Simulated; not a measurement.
# LaHg2, ωPBEh: a self-consistent calculation at fixed positions

Program: an electronic-structure code (development build), plane waves with its own PAW datasets. The cell is a known structure type with other elements put in, at an estimated volume. It was generated, and needn't be a real material.

## Input

Lengths are in Å, energies in eV and positions fractional. Keys for the starting density, mixing and convergence are left out.

```yaml
crystal:
  lattice:
    - [2.45903, 4.259165, 0.0]
    - [-2.45903, 4.259165, 0.0]
    - [0.0, 0.0, 4.322687]
  atoms:
    - { symbol: La, position: [0.0, 0.0, 0.0] }
    - { symbol: Hg, position: [0.3333, 0.3334, 0.5] }
    - { symbol: Hg, position: [0.6666, 0.6667, 0.5] }
kpoints:
  mp_grid: { grid: [3, 3, 3], shift: [0, 0, 0] }
magnetization:
  spin_polarized: false
scf:
  occupations: { method: fermi_dirac }
hamiltonian:
  pseudopotentials: { kind: paw }
  xc: wpbeh
basis:
  ecutwfc: 420
```

## Result

The hybrid ran on the mesh above. Its free energy and density were then corrected to a 4×4×4 mesh, by adding the change that a PBE run showed between the two meshes.

- Free energy: -33861.4086 eV per cell, -11287.1362 eV per atom (its zero depends on the PAW datasets)
- Valence electrons: 51
- k-points at the start of the run: 8
- Spin: not polarised

Electrons near each atom are the smooth valence density's integral over a sphere (radii in Å: La 1.40, Hg 1.40). The spheres may overlap, only waves up to 11 Å⁻¹ are summed, and the values aren't ionic charges.

| Atom | Electrons |
|---|---|
| La 1 | 8.01 |
| Hg 2 | 18.64 |
| Hg 3 | 18.64 |

Long-wave Fourier components of the smooth valence density, as its integral over the cell times exp(-iG·r), in electrons:

| h k l | d, Å | Re | Im |
|---|---|---|---|
| 0 0 1 | 4.323 | -25.2 | 0.00 |
| 1 1 0 | 4.259 | -9.47 | 0.00 |
| 0 1 0 | 4.259 | -9.48 | 0.00 |
| 1 0 0 | 4.259 | -9.48 | 0.00 |
| 1 1 1 | 3.034 | 16.6 | 0.00 |
| 1 1 -1 | 3.034 | 16.6 | 0.00 |
| 0 1 1 | 3.034 | 16.6 | 0.00 |
| 0 1 -1 | 3.034 | 16.6 | 0.00 |
| 1 0 1 | 3.034 | 16.6 | 0.00 |
| 1 0 -1 | 3.034 | 16.6 | 0.00 |
| 1 2 0 | 2.459 | 23.1 | -0.01 |
| 2 1 0 | 2.459 | 23.1 | 0.01 |
| 1 -1 0 | 2.459 | 23.1 | 0.01 |
| 0 0 2 | 2.161 | 19.3 | 0.00 |

This state isn't known to be the ground state.
